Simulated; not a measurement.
# PrPb3, PBEsol: a self-consistent calculation at fixed positions

Program: an electronic-structure code (development build), plane waves with its own PAW datasets. The cell is a known structure type with other elements put in, at an estimated volume. It was generated, and needn't be a real material.

## Input

Lengths are in Å, energies in eV and positions fractional. Keys for the starting density, mixing and convergence are left out.

```yaml
crystal:
  lattice:
    - [5.009622, 0.0, 0.0]
    - [0.0, 5.009622, 0.0]
    - [0.0, 0.0, 5.009622]
  atoms:
    - { symbol: Pr, position: [0.0, 0.0, 0.0] }
    - { symbol: Pb, position: [0.0, 0.5, 0.5] }
    - { symbol: Pb, position: [0.5, 0.0, 0.5] }
    - { symbol: Pb, position: [0.5, 0.5, 0.0] }
kpoints:
  mp_grid: { grid: [4, 4, 4], shift: [0.5, 0.5, 0.5] }
magnetization:
  spin_polarized: false
scf:
  occupations: { method: fermi_dirac }
  lower_state_search: "off"
hamiltonian:
  pseudopotentials: { kind: paw }
  xc: pbesol
basis:
  ecutwfc: 420
```

## Result

- Free energy: -42107.3640 eV per cell, -10526.8410 eV per atom (its zero depends on the PAW datasets)
- Energy extrapolated to zero smearing: -42107.1140 eV per cell
- Valence electrons: 55
- k-points at the start of the run: 4
- Spin: not polarised

Electrons near each atom are the smooth valence density's integral over a sphere (radii in Å: Pr 1.40, Pb 1.40). The spheres may overlap, only waves up to 11 Å⁻¹ are summed, and the values aren't ionic charges.

| Atom | Electrons |
|---|---|
| Pr 1 | 10.36 |
| Pb 2 | 12.00 |
| Pb 3 | 12.00 |
| Pb 4 | 12.00 |

Long-wave Fourier components of the smooth valence density, as its integral over the cell times exp(-iG·r), in electrons:

| h k l | d, Å | Re | Im |
|---|---|---|---|
| 0 0 1 | 5.010 | -1.67 | 0.00 |
| 0 1 0 | 5.010 | -1.67 | 0.00 |
| 1 0 0 | 5.010 | -1.67 | 0.00 |
| 0 1 1 | 3.542 | -1.94 | 0.00 |
| 0 1 -1 | 3.542 | -1.94 | 0.00 |
| 1 0 1 | 3.542 | -1.94 | 0.00 |
| 1 0 -1 | 3.542 | -1.94 | 0.00 |
| 1 1 0 | 3.542 | -1.94 | 0.00 |
| 1 -1 0 | 3.542 | -1.94 | 0.00 |
| 1 1 1 | 2.892 | 26.8 | 0.00 |
| 1 1 -1 | 2.892 | 26.8 | 0.00 |
| 1 -1 1 | 2.892 | 26.8 | 0.00 |
| 1 -1 -1 | 2.892 | 26.8 | 0.00 |
| 0 0 2 | 2.505 | 22.2 | 0.00 |

This state isn't known to be the ground state.
